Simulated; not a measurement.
# O8Zn2Ag4Ge2, a composed functional: a self-consistent calculation at fixed positions

Program: an electronic-structure code (development build), plane waves with its own PAW datasets. The cell is strained, with displaced atoms. It was generated, and needn't be a real material. It carries a charge of -2 e.

## Input

Lengths are in Å, energies in eV and positions fractional. Keys for the starting density, mixing and convergence are left out.

```yaml
crystal:
  lattice:
    - [7.218318, 0.057206, 0.084665]
    - [0.045032, 5.596463, -0.021834]
    - [0.089266, -0.021219, 5.422927]
  atoms:
    - { symbol: O, position: [0.259709, 0.771634, 0.287536] }
    - { symbol: O, position: [0.754879, 0.233538, 0.81987] }
    - { symbol: Zn, position: [0.006245, 0.198967, 0.986553] }
    - { symbol: Zn, position: [0.530539, 0.763863, 0.538144] }
    - { symbol: O, position: [0.749872, 0.644105, 0.408325] }
    - { symbol: O, position: [0.270518, 0.352011, 0.891765] }
    - { symbol: O, position: [0.574654, 0.091679, 0.337087] }
    - { symbol: O, position: [0.019468, 0.927674, 0.945691] }
    - { symbol: Ag, position: [0.782017, 0.699956, 0.010512] }
    - { symbol: Ag, position: [0.218708, 0.299485, 0.521108] }
    - { symbol: Ge, position: [0.216616, 0.687669, 0.040166] }
    - { symbol: Ge, position: [0.766045, 0.311711, 0.534684] }
    - { symbol: O, position: [0.923085, 0.134796, 0.319139] }
    - { symbol: O, position: [0.428652, 0.829072, 0.803319] }
    - { symbol: Ag, position: [0.495204, 0.167609, 0.018566] }
    - { symbol: Ag, position: [0.008349, 0.791626, 0.521246] }
kpoints:
  mp_grid: { grid: [3, 3, 4], shift: [0.0, 0.5, 0.5] }
magnetization:
  spin_polarized: false
scf:
  occupations: { method: fermi_dirac, width: 0.0503 }
  lower_state_search: "off"
hamiltonian:
  pseudopotentials: { kind: paw }
  xc: { exchange: { rpbe: 0.73, b88: 0.27 }, correlation: lda }
total_charge: -2
basis:
  ecutwfc: 420
```

## Result

- Free energy: -50589.8615 eV per cell, -3161.8663 eV per atom (its zero depends on the PAW datasets)
- Energy extrapolated to zero smearing: -50589.8520 eV per cell
- Valence electrons: 178
- k-points at the start of the run: 18
- Spin: not polarised

Electrons near each atom are the smooth valence density's integral over a sphere (radii in Å: O 0.95, Zn 1.40, Ag 1.40, Ge 1.40). The spheres may overlap, only waves up to 11 Å⁻¹ are summed, and the values aren't ionic charges.

| Atom | Electrons |
|---|---|
| O 1 | 6.10 |
| O 2 | 5.92 |
| Zn 3 | 13.11 |
| Zn 4 | 12.61 |
| O 5 | 5.77 |
| O 6 | 5.72 |
| O 7 | 5.72 |
| O 8 | 6.00 |
| Ag 9 | 18.11 |
| Ag 10 | 18.06 |
| Ge 11 | 14.89 |
| Ge 12 | 14.33 |
| O 13 | 5.74 |
| O 14 | 5.84 |
| Ag 15 | 18.61 |
| Ag 16 | 18.20 |

Long-wave Fourier components of the smooth valence density, as the integral over the cell of the density times exp(-iG·r), in electrons:

| h k l | d, Å | Re | Im |
|---|---|---|---|
| 1 0 0 | 7.215 | 10.6 | 2.50 |
| 0 1 0 | 5.596 | 8.02 | 2.12 |
| 0 0 1 | 5.421 | 2.96 | 1.76 |
| 1 1 0 | 4.457 | -5.28 | 9.17 |
| 1 0 1 | 4.394 | -6.27 | -2.70 |
| 1 -1 0 | 4.388 | -0.29 | -6.63 |
| 1 0 -1 | 4.277 | -7.06 | -1.37 |
| 0 1 -1 | 3.910 | 1.44 | 2.58 |
| 0 1 1 | 3.878 | 13.1 | -4.23 |
| 2 0 0 | 3.608 | -5.80 | -1.94 |
| 1 1 1 | 3.462 | 3.53 | 8.47 |
| 1 -1 1 | 3.451 | -8.14 | -1.98 |
| 1 1 -1 | 3.424 | -7.91 | 10.7 |
| 1 -1 -1 | 3.372 | 1.39 | -10.9 |

This state isn't known to be the ground state.
